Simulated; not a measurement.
# Pr3SiGa2Mn3, r2SCAN: a self-consistent calculation at fixed positions

Program: an electronic-structure code (development build), plane waves with its own PAW datasets. The cell is a known structure type with other elements put in, at an estimated volume. It was generated, and needn't be a real material.

## Input

Lengths are in Å, energies in eV and positions fractional. Keys for the starting density, mixing and convergence are left out.

```yaml
crystal:
  lattice:
    - [3.53714779, 6.12651833, 0.0]
    - [-3.53714779, 6.12651833, 0.0]
    - [0.0, 0.0, 4.31720389]
  atoms:
    - { symbol: Pr, position: [0.566, 0.434, 0.5] }
    - { symbol: Pr, position: [0.434, 0.0, 0.5] }
    - { symbol: Pr, position: [0.0, 0.566, 0.5] }
    - { symbol: Si, position: [0.0, 0.0, 0.5] }
    - { symbol: Ga, position: [0.3333, 0.3334, 0.0] }
    - { symbol: Ga, position: [0.6667, 0.6666, 0.0] }
    - { symbol: Mn, position: [0.249, 0.751, 0.0] }
    - { symbol: Mn, position: [0.751, 0.0, 0.0] }
    - { symbol: Mn, position: [0.0, 0.249, 0.0] }
kpoints:
  mp_grid: { grid: [3, 3, 4], shift: [0.0, 0.0, 0.0] }
magnetization:
  spin_polarized: false
scf:
  occupations: { method: tetrahedron }
  lower_state_search: standard
hamiltonian:
  pseudopotentials: { kind: paw }
  xc: r2scan
basis:
  ecutwfc: 500
```

## Result

- Free energy: -40770.8938 eV per cell, -4530.0993 eV per atom (its zero depends on the PAW datasets)
- Valence electrons: 114
- k-points at the start of the run: 12
- Spin: not polarised

Electrons near each atom are the smooth valence density's integral over a sphere (radii in Å: Pr 1.40, Si 1.40, Ga 1.40, Mn 1.40). The spheres may overlap, only waves up to 11 Å⁻¹ are summed, and the values aren't ionic charges.

| Atom | Electrons |
|---|---|
| Pr 1 | 10.43 |
| Pr 2 | 10.43 |
| Pr 3 | 10.43 |
| Si 4 | 3.11 |
| Ga 5 | 12.27 |
| Ga 6 | 12.27 |
| Mn 7 | 14.18 |
| Mn 8 | 14.18 |
| Mn 9 | 14.18 |

Long-wave Fourier components of the smooth valence density, as its integral over the cell times exp(-iG·r), in electrons:

| h k l | d, Å | Re | Im |
|---|---|---|---|
| 0 1 0 | 6.127 | -3.62 | 0.00 |
| 1 0 0 | 6.127 | -3.61 | 0.00 |
| 1 1 0 | 6.127 | -3.61 | 0.00 |
| 0 0 1 | 4.317 | 31.8 | 0.00 |
| 1 2 0 | 3.537 | 2.25 | 12.1 |
| 1 -1 0 | 3.537 | 2.25 | 12.1 |
| 2 1 0 | 3.537 | 2.25 | -12.1 |
| 0 1 1 | 3.529 | 5.65 | 0.00 |
| 0 1 -1 | 3.529 | 5.65 | 0.00 |
| 1 0 1 | 3.529 | 5.66 | 0.00 |
| 1 0 -1 | 3.529 | 5.66 | 0.00 |
| 1 1 1 | 3.529 | 5.66 | 0.00 |
| 1 1 -1 | 3.529 | 5.66 | 0.00 |
| 0 2 0 | 3.063 | -5.22 | 0.00 |

This state isn't known to be the ground state.
